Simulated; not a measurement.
# Gd4Se3N2, PBE: a self-consistent calculation at fixed positions

Program: an electronic-structure code (development build), plane waves with its own PAW datasets. The cell is a known structure type with other elements put in, then strained and with its atoms displaced. It was generated, and needn't be a real material.

## Input

Lengths are in Å, energies in eV and positions fractional. Keys for the starting density, mixing and convergence are left out.

```yaml
crystal:
  lattice:
    - [-0.002197, 3.895464, -0.001827]
    - [6.592632, -1.951448, -0.002373]
    - [0.035408, 1.951364, -7.776456]
  atoms:
    - { symbol: Gd, position: [0.083939, 0.860386, 0.635832] }
    - { symbol: Gd, position: [0.926883, 0.141363, 0.347873] }
    - { symbol: Se, position: [0.009499, 0.998281, 0.000353] }
    - { symbol: "N", position: [0.296675, 0.940323, 0.353636] }
    - { symbol: "N", position: [0.714835, 0.057663, 0.636291] }
    - { symbol: Se, position: [0.425702, 0.566442, 0.776441] }
    - { symbol: Se, position: [0.591194, 0.441573, 0.22876] }
    - { symbol: Gd, position: [0.318719, 0.719443, 0.126684] }
    - { symbol: Gd, position: [0.69636, 0.263735, 0.854547] }
kpoints:
  mp_grid: { grid: [5, 3, 3], shift: [0.5, 0.0, 0.5] }
magnetization:
  spin_polarized: false
scf:
  occupations: { method: fermi_dirac }
  lower_state_search: "off"
hamiltonian:
  pseudopotentials: { kind: paw }
  xc: pbe
basis:
  ecutwfc: 420
```

## Result

- Free energy: -54490.7740 eV per cell, -6054.5304 eV per atom (its zero depends on the PAW datasets)
- Energy extrapolated to zero smearing: -54489.2342 eV per cell
- Valence electrons: 130
- k-points at the start of the run: 23
- Spin: not polarised

Electrons near each atom are the smooth valence density's integral over a sphere (radii in Å: Gd 1.40, Se 1.40, N 1.02). The spheres may overlap, only waves up to 11 Å⁻¹ are summed, and the values aren't ionic charges.

| Atom | Electrons |
|---|---|
| Gd 1 | 16.00 |
| Gd 2 | 15.97 |
| Se 3 | 15.23 |
| N 4 | 4.79 |
| N 5 | 4.83 |
| Se 6 | 15.16 |
| Se 7 | 15.16 |
| Gd 8 | 15.95 |
| Gd 9 | 15.98 |

Long-wave Fourier components of the smooth valence density, as its integral over the cell times exp(-iG·r), in electrons:

| h k l | d, Å | Re | Im |
|---|---|---|---|
| 0 0 1 | 7.776 | 14.7 | -0.07 |
| 0 1 0 | 6.591 | 12.0 | 0.56 |
| 0 1 1 | 5.041 | -13.3 | 1.40 |
| 0 1 -1 | 5.015 | -5.36 | 0.12 |
| 0 0 2 | 3.888 | -22.7 | -0.39 |
| 1 -1 0 | 3.634 | 6.32 | 0.90 |
| 1 0 1 | 3.633 | -10.8 | -1.69 |
| 1 -1 1 | 3.633 | 4.35 | 0.43 |
| 1 0 0 | 3.629 | 1.12 | 0.18 |
| 0 1 2 | 3.356 | 62.0 | 3.98 |
| 0 1 -2 | 3.341 | -6.24 | 3.94 |
| 0 2 0 | 3.296 | 7.58 | -2.78 |
| 0 2 1 | 3.040 | -2.41 | -4.43 |
| 1 0 2 | 3.034 | 6.88 | -4.64 |

This state isn't known to be the ground state.
